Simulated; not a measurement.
# AuBr4, RPBE: a self-consistent calculation at fixed positions

Program: an electronic-structure code (development build), plane waves with its own PAW datasets. The system is an isolated atom, molecule or cluster in a periodic box.

## Input

Lengths are in Å, energies in eV and positions fractional. Keys for the starting density, mixing and convergence are left out.

```yaml
crystal:
  lattice:
    - [11.393627, 0.0, 0.0]
    - [0.0, 11.468641, 0.0]
    - [0.0, 0.0, 11.597516]
  atoms:
    - { symbol: Au, position: [0.552284733, 0.467638395, 0.500921358] }
    - { symbol: Br, position: [0.553133469, 0.330951865, 0.327274249] }
    - { symbol: Br, position: [0.6668692, 0.377570994, 0.672725751] }
    - { symbol: Br, position: [0.3331308, 0.500281077, 0.56843572] }
    - { symbol: Br, position: [0.646314594, 0.669048135, 0.44691675] }
kpoints:
  mp_grid: { grid: [1, 1, 1], shift: [0.0, 0.0, 0.0] }
magnetization:
  spin_polarized: false
scf:
  occupations: { method: fermi_dirac }
  lower_state_search: "off"
hamiltonian:
  pseudopotentials: { kind: paw }
  xc: rpbe
total_charge: 1
basis:
  ecutwfc: 420
```

## Result

- Free energy: -24313.5153 eV per cell, -4862.7031 eV per atom (its zero depends on the PAW datasets)
- Energy extrapolated to zero smearing: -24313.2625 eV per cell
- Valence electrons: 46
- k-points at the start of the run: 1
- Spin: not polarised

Electrons near each atom are the smooth valence density's integral over a sphere (radii in Å: Au 1.40, Br 1.40). The spheres may overlap, only waves up to 11 Å⁻¹ are summed, and the values aren't ionic charges.

| Atom | Electrons |
|---|---|
| Au 1 | 17.54 |
| Br 2 | 5.79 |
| Br 3 | 5.77 |
| Br 4 | 5.75 |
| Br 5 | 5.76 |

Long-wave Fourier components of the smooth valence density, as its integral over the cell times exp(-iG·r), in electrons:

| h k l | d, Å | Re | Im |
|---|---|---|---|
| 0 0 1 | 11.598 | -36.0 | 0.68 |
| 0 1 0 | 11.469 | -35.0 | -8.07 |
| 1 0 0 | 11.394 | -33.5 | 13.0 |
| 0 1 1 | 8.155 | 29.6 | 0.20 |
| 0 1 -1 | 8.155 | 28.0 | 5.86 |
| 1 0 1 | 8.128 | 27.6 | -6.64 |
| 1 0 -1 | 8.128 | 26.0 | -11.0 |
| 1 1 0 | 8.083 | 28.2 | -0.23 |
| 1 -1 0 | 8.083 | 23.6 | -14.6 |
| 1 1 1 | 6.631 | -20.8 | 4.60 |
| 1 1 -1 | 6.631 | -22.7 | -1.49 |
| 1 -1 1 | 6.631 | -23.9 | 5.96 |
| 1 -1 -1 | 6.631 | -20.4 | 11.2 |
| 0 0 2 | 5.799 | 18.0 | -0.93 |

This state isn't known to be the ground state.
